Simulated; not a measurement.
# Be2Ta, PBE0: a self-consistent calculation at fixed positions

Program: an electronic-structure code (development build), plane waves with its own PAW datasets. The cell is a known structure type with other elements put in, at an estimated volume. It was generated, and needn't be a real material.

## Input

Lengths are in Å, energies in eV and positions fractional. Keys for the starting density, mixing and convergence are left out.

```yaml
crystal:
  lattice:
    - [0.0, 2.460754, 2.460754]
    - [2.460754, 0.0, 2.460754]
    - [2.460754, 2.460754, 0.0]
  atoms:
    - { symbol: Be, position: [0.25, 0.25, 0.25] }
    - { symbol: Be, position: [0.75, 0.75, 0.75] }
    - { symbol: Ta, position: [0.0, 0.0, 0.0] }
kpoints:
  mp_grid: { grid: [4, 4, 4], shift: [0, 0, 0] }
magnetization:
  spin_polarized: false
scf:
  occupations: { method: fermi_dirac }
hamiltonian:
  pseudopotentials: { kind: paw }
  xc: pbe0
basis:
  ecutwfc: 420
```

## Result

The hybrid ran on the mesh above. Its free energy and density were then corrected to a 6×6×6 mesh, by adding the change that a PBE run showed between the two meshes.

- Free energy: -10110.6948 eV per cell, -3370.2316 eV per atom (its zero depends on the PAW datasets)
- Valence electrons: 17
- k-points at the start of the run: 8
- Spin: not polarised

Electrons near each atom are the smooth valence density's integral over a sphere (radii in Å: Be 1.31, Ta 1.40). The spheres may overlap, only waves up to 11 Å⁻¹ are summed, and the values aren't ionic charges.

| Atom | Electrons |
|---|---|
| Be 1 | 3.35 |
| Be 2 | 3.35 |
| Ta 3 | 12.07 |

Long-wave Fourier components of the smooth valence density, as its integral over the cell times exp(-iG·r), in electrons:

| h k l | d, Å | Re | Im |
|---|---|---|---|
| 0 0 1 | 2.841 | 6.12 | 0.00 |
| 0 1 0 | 2.841 | 6.12 | 0.00 |
| 1 0 0 | 2.841 | 6.12 | 0.00 |
| 1 1 1 | 2.841 | 6.12 | 0.00 |
| 0 1 1 | 2.461 | 4.31 | 0.00 |
| 1 0 1 | 2.461 | 4.31 | 0.00 |
| 1 1 0 | 2.461 | 4.31 | 0.00 |
| 0 1 -1 | 1.740 | 2.44 | 0.00 |
| 1 0 -1 | 1.740 | 2.44 | 0.00 |
| 1 1 2 | 1.740 | 2.44 | 0.00 |
| 1 -1 0 | 1.740 | 2.44 | 0.00 |
| 1 2 1 | 1.740 | 2.44 | 0.00 |
| 2 1 1 | 1.740 | 2.44 | 0.00 |
| 0 1 2 | 1.484 | 1.46 | 0.00 |

This state isn't known to be the ground state.
